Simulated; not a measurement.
# TbHg2ClO4, PBE: a self-consistent calculation at fixed positions

Program: an electronic-structure code (development build), plane waves with its own PAW datasets. The cell is a known structure type with other elements put in, then strained and with its atoms displaced. It was generated, and needn't be a real material.

## Input

Lengths are in Å, energies in eV and positions fractional. Keys for the starting density, mixing and convergence are left out.

```yaml
crystal:
  lattice:
    - [3.78166, 0.003687, -0.00464]
    - [0.003687, 3.779721, -0.009421]
    - [-0.010706, -0.021738, 8.721789]
  atoms:
    - { symbol: Tb, position: [0.01195, 0.00937, 0.996905] }
    - { symbol: Hg, position: [0.51438, 0.500183, 0.73112] }
    - { symbol: Hg, position: [0.499777, 0.519906, 0.293405] }
    - { symbol: Cl, position: [0.067519, 0.971147, 0.507315] }
    - { symbol: O, position: [0.446002, 0.02396, 0.847171] }
    - { symbol: O, position: [0.996832, 0.481899, 0.830373] }
    - { symbol: O, position: [0.546967, 0.997584, 0.139303] }
    - { symbol: O, position: [0.00574, 0.496311, 0.141625] }
kpoints:
  mp_grid: { grid: [5, 5, 2], shift: [0.5, 0.0, 0.5] }
magnetization:
  spin_polarized: false
scf:
  occupations: { method: fermi_dirac }
  lower_state_search: "off"
hamiltonian:
  pseudopotentials: { kind: paw }
  xc: pbe
basis:
  ecutwfc: 420
```

## Result

- Free energy: -40911.9420 eV per cell, -5113.9928 eV per atom (its zero depends on the PAW datasets)
- Energy extrapolated to zero smearing: -40911.6047 eV per cell
- Valence electrons: 90
- k-points at the start of the run: 25
- Spin: not polarised

Electrons near each atom are the smooth valence density's integral over a sphere (radii in Å: Tb 1.40, Hg 1.40, Cl 1.28, O 0.95). The spheres may overlap, only waves up to 11 Å⁻¹ are summed, and the values aren't ionic charges.

| Atom | Electrons |
|---|---|
| Tb 1 | 17.13 |
| Hg 2 | 18.74 |
| Hg 3 | 18.40 |
| Cl 4 | 6.10 |
| O 5 | 5.65 |
| O 6 | 5.65 |
| O 7 | 5.57 |
| O 8 | 5.57 |

Long-wave Fourier components of the smooth valence density, as its integral over the cell times exp(-iG·r), in electrons:

| h k l | d, Å | Re | Im |
|---|---|---|---|
| 0 0 1 | 8.722 | 17.4 | 2.04 |
| 0 0 2 | 4.361 | -15.7 | 3.57 |
| 1 0 0 | 3.782 | -10.9 | -1.91 |
| 0 1 0 | 3.780 | -11.0 | 0.51 |
| 0 1 -1 | 3.474 | 11.8 | -2.43 |
| 1 0 -1 | 3.473 | 13.1 | 0.16 |
| 1 0 1 | 3.466 | 15.2 | 0.94 |
| 0 1 1 | 3.462 | 17.1 | -2.96 |
| 0 0 3 | 2.907 | 4.82 | -5.22 |
| 0 1 -2 | 2.863 | 36.8 | 1.97 |
| 1 0 -2 | 2.861 | 32.3 | 0.60 |
| 1 0 2 | 2.854 | 37.3 | -6.50 |
| 0 1 2 | 2.849 | 37.2 | -3.69 |
| 1 1 0 | 2.676 | 19.4 | -4.67 |

This state isn't known to be the ground state.
